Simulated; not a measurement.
# Cd2Br4Rb2, r2SCAN: a self-consistent calculation at fixed positions

Program: an electronic-structure code (development build), plane waves with its own PAW datasets. The cell is a known structure type with other elements put in, at an estimated volume. It was generated, and needn't be a real material.

## Input

Lengths are in Å, energies in eV and positions fractional. Keys for the starting density, mixing and convergence are left out.

```yaml
crystal:
  lattice:
    - [0.0, 4.534342, 0.0]
    - [7.855093, -2.267171, 0.0]
    - [0.0, 0.0, -7.952762]
  atoms:
    - { symbol: Cd, position: [0.1029, 0.2058, 0.25] }
    - { symbol: Cd, position: [0.8971, 0.7942, 0.75] }
    - { symbol: Br, position: [0.0, 0.0, 0.0] }
    - { symbol: Br, position: [0.0, 0.0, 0.5] }
    - { symbol: Br, position: [0.3038, 0.6076, 0.75] }
    - { symbol: Br, position: [0.6962, 0.3924, 0.25] }
    - { symbol: Rb, position: [0.6271, 0.2542, 0.75] }
    - { symbol: Rb, position: [0.3729, 0.7458, 0.25] }
kpoints:
  mp_grid: { grid: [4, 3, 3], shift: [0.0, 0.5, 0.0] }
magnetization:
  spin_polarized: false
scf:
  occupations: { method: fermi_dirac }
  lower_state_search: "off"
hamiltonian:
  pseudopotentials: { kind: paw }
  xc: r2scan
basis:
  ecutwfc: 500
```

## Result

- Free energy: -34271.8207 eV per cell, -4283.9776 eV per atom (its zero depends on the PAW datasets)
- Energy extrapolated to zero smearing: -34271.7938 eV per cell
- Valence electrons: 86
- k-points at the start of the run: 14
- Spin: not polarised

Electrons near each atom are the smooth valence density's integral over a sphere (radii in Å: Cd 1.40, Br 1.40, Rb 1.40). The spheres may overlap, only waves up to 11 Å⁻¹ are summed, and the values aren't ionic charges.

| Atom | Electrons |
|---|---|
| Cd 1 | 18.83 |
| Cd 2 | 18.83 |
| Br 3 | 6.21 |
| Br 4 | 6.21 |
| Br 5 | 6.12 |
| Br 6 | 6.12 |
| Rb 7 | 7.44 |
| Rb 8 | 7.44 |

Long-wave Fourier components of the smooth valence density, as its integral over the cell times exp(-iG·r), in electrons:

| h k l | d, Å | Re | Im |
|---|---|---|---|
| 0 1 0 | 7.855 | 12.5 | 0.00 |
| 0 1 1 | 5.589 | -27.0 | 0.00 |
| 0 1 -1 | 5.589 | 27.0 | 0.00 |
| 1 0 0 | 4.356 | 23.9 | 0.00 |
| 1 -1 0 | 4.356 | 23.9 | 0.00 |
| 0 0 2 | 3.976 | -42.4 | 0.00 |
| 0 2 0 | 3.928 | -27.0 | 0.00 |
| 1 0 1 | 3.821 | -18.5 | 0.00 |
| 1 0 -1 | 3.821 | 18.5 | 0.00 |
| 1 -1 1 | 3.821 | 18.5 | 0.00 |
| 1 -1 -1 | 3.821 | -18.5 | 0.00 |
| 0 1 2 | 3.548 | 5.47 | 0.00 |
| 0 1 -2 | 3.548 | 5.47 | 0.00 |
| 0 2 1 | 3.522 | -8.83 | 0.00 |

This state isn't known to be the ground state.
